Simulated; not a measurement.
# H8F2N2Fe2Al2, PBE: a self-consistent calculation at fixed positions

Program: an electronic-structure code (development build), plane waves with its own PAW datasets. The cell is a stack of two films. It was generated, and needn't be a real material.

## Input

Lengths are in Å, energies in eV and positions fractional. Keys for the starting density, mixing and convergence are left out.

```yaml
crystal:
  lattice:
    - [4.301218, 0.024925, -0.032644]
    - [2.129023, -3.79077, -0.02154]
    - [-0.085693, 0.015818, 11.927432]
  atoms:
    - { symbol: H, position: [0.578772, 0.406046, 0.222335] }
    - { symbol: H, position: [0.045668, 0.857008, 0.563711] }
    - { symbol: H, position: [0.955249, 0.410343, 0.218993] }
    - { symbol: H, position: [0.416706, 0.489253, 0.560553] }
    - { symbol: H, position: [0.947129, 0.029959, 0.219525] }
    - { symbol: H, position: [0.034046, 0.491391, 0.560449] }
    - { symbol: H, position: [0.840934, 0.264879, 0.074756] }
    - { symbol: H, position: [0.168721, 0.606465, 0.425497] }
    - { symbol: F, position: [0.828192, 0.287595, 0.610106] }
    - { symbol: F, position: [0.167757, 0.616147, 0.265831] }
    - { symbol: "N", position: [0.836298, 0.278517, 0.185777] }
    - { symbol: "N", position: [0.162206, 0.611676, 0.524315] }
    - { symbol: Fe, position: [0.292459, 0.894631, 0.743039] }
    - { symbol: Fe, position: [0.960155, 0.550879, 0.882738] }
    - { symbol: Al, position: [0.624674, 0.221271, 0.813821] }
    - { symbol: Al, position: [0.29167, 0.893856, 0.9529] }
kpoints:
  mp_grid: { grid: [5, 5, 2], shift: [0.5, 0.0, 0.5] }
magnetization:
  spin_polarized: false
scf:
  occupations: { method: fermi_dirac }
  lower_state_search: "off"
hamiltonian:
  pseudopotentials: { kind: paw }
  xc: pbe
basis:
  ecutwfc: 420
```

## Result

- Free energy: -12546.5122 eV per cell, -784.1570 eV per atom (its zero depends on the PAW datasets)
- Energy extrapolated to zero smearing: -12546.2848 eV per cell
- Valence electrons: 70
- k-points at the start of the run: 25
- Spin: not polarised

Electrons near each atom are the smooth valence density's integral over a sphere (radii in Å: H 0.66, F 0.96, N 1.02, Fe 1.40, Al 1.40). The spheres may overlap, only waves up to 11 Å⁻¹ are summed, and the values aren't ionic charges.

| Atom | Electrons |
|---|---|
| H 1 | 0.87 |
| H 2 | 0.91 |
| H 3 | 0.97 |
| H 4 | 0.91 |
| H 5 | 0.94 |
| H 6 | 0.94 |
| H 7 | 0.57 |
| H 8 | 0.68 |
| F 9 | 6.67 |
| F 10 | 6.68 |
| N 11 | 5.47 |
| N 12 | 5.54 |
| Fe 13 | 15.31 |
| Fe 14 | 15.45 |
| Al 15 | 2.06 |
| Al 16 | 1.98 |

Long-wave Fourier components of the smooth valence density, as its integral over the cell times exp(-iG·r), in electrons:

| h k l | d, Å | Re | Im |
|---|---|---|---|
| 0 0 1 | 11.926 | 3.59 | 20.5 |
| 0 0 2 | 5.963 | -16.6 | 3.39 |
| 0 0 3 | 3.975 | -11.2 | 14.8 |
| 0 1 0 | 3.803 | -12.8 | 7.65 |
| 1 0 0 | 3.762 | 20.2 | -9.24 |
| 1 1 0 | 3.725 | 4.29 | -6.92 |
| 0 1 -1 | 3.626 | 3.83 | -4.94 |
| 0 1 1 | 3.620 | -10.3 | 7.77 |
| 1 0 -1 | 3.600 | -1.05 | 4.08 |
| 1 0 1 | 3.576 | 10.1 | 5.78 |
| 1 1 -1 | 3.570 | -27.1 | 1.63 |
| 1 1 1 | 3.542 | 3.62 | -8.39 |
| 0 1 -2 | 3.211 | 2.86 | 3.88 |
| 0 1 2 | 3.202 | -20.6 | -14.8 |

This state isn't known to be the ground state.
